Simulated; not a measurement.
# Li2InAu, r2SCAN with spin-orbit coupling: a self-consistent calculation at fixed positions

Program: an electronic-structure code (development build), plane waves with its own PAW datasets. The cell is a known structure type with other elements put in, then strained and with its atoms displaced. It was generated, and needn't be a real material.

## Input

Lengths are in Å, energies in eV and positions fractional. Keys for the starting density, mixing and convergence are left out.

```yaml
crystal:
  lattice:
    - [-0.058127, 3.322453, 3.276005]
    - [3.225163, -0.015235, 3.233112]
    - [3.264704, 3.319102, -0.054777]
  atoms:
    - { symbol: Li, position: [0.242423, 0.257052, 0.250366] }
    - { symbol: Li, position: [0.486522, 0.509829, 0.493296] }
    - { symbol: In, position: [0.99647, 0.986119, 0.006105] }
    - { symbol: Au, position: [0.727506, 0.761495, 0.751047] }
kpoints:
  mp_grid: { grid: [5, 5, 5], shift: [0.0, 0.0, 0.5] }
magnetization:
  noncollinear: true
  spin_orbit: true
scf:
  occupations: { method: fermi_dirac }
hamiltonian:
  pseudopotentials: { kind: paw_fr }
  xc: r2scan
basis:
  ecutwfc: 500
```

## Result

- Free energy: -19153.0715 eV per cell, -4788.2679 eV per atom (its zero depends on the PAW datasets)
- Energy extrapolated to zero smearing: -19153.0489 eV per cell
- Valence electrons: 38
- k-points at the start of the run: 63
- Spin: spinor wavefunctions, with every site's spin moment under 0.01 μB

Electrons near each atom are the smooth valence density's integral over a sphere (radii in Å: Li 1.40, In 1.40, Au 1.40). The spheres may overlap, only waves up to 11 Å⁻¹ are summed, and the values aren't ionic charges.

| Atom | Electrons |
|---|---|
| Li 1 | 2.62 |
| Li 2 | 2.65 |
| In 3 | 11.49 |
| Au 4 | 17.85 |

Long-wave Fourier components of the smooth valence density, as its integral over the cell times exp(-iG·r), in electrons:

| h k l | d, Å | Re | Im |
|---|---|---|---|
| 1 0 0 | 3.845 | 5.10 | 11.8 |
| 0 0 1 | 3.839 | 7.07 | 11.5 |
| 0 1 0 | 3.777 | 7.78 | 12.7 |
| 1 1 1 | 3.754 | 7.72 | -11.3 |
| 1 0 1 | 3.328 | -4.41 | -1.70 |
| 1 1 0 | 3.281 | -4.48 | 0.07 |
| 0 1 1 | 3.273 | -4.42 | 1.43 |
| 1 0 -1 | 2.352 | 17.9 | 1.81 |
| 0 1 -1 | 2.341 | 17.8 | -0.08 |
| 1 -1 0 | 2.340 | 17.6 | 1.88 |
| 2 1 1 | 2.332 | 17.6 | 2.63 |
| 1 1 2 | 2.327 | 17.7 | 0.85 |
| 1 2 1 | 2.283 | 17.3 | 0.74 |
| 2 0 1 | 2.008 | 5.08 | -5.56 |

This state isn't known to be the ground state.
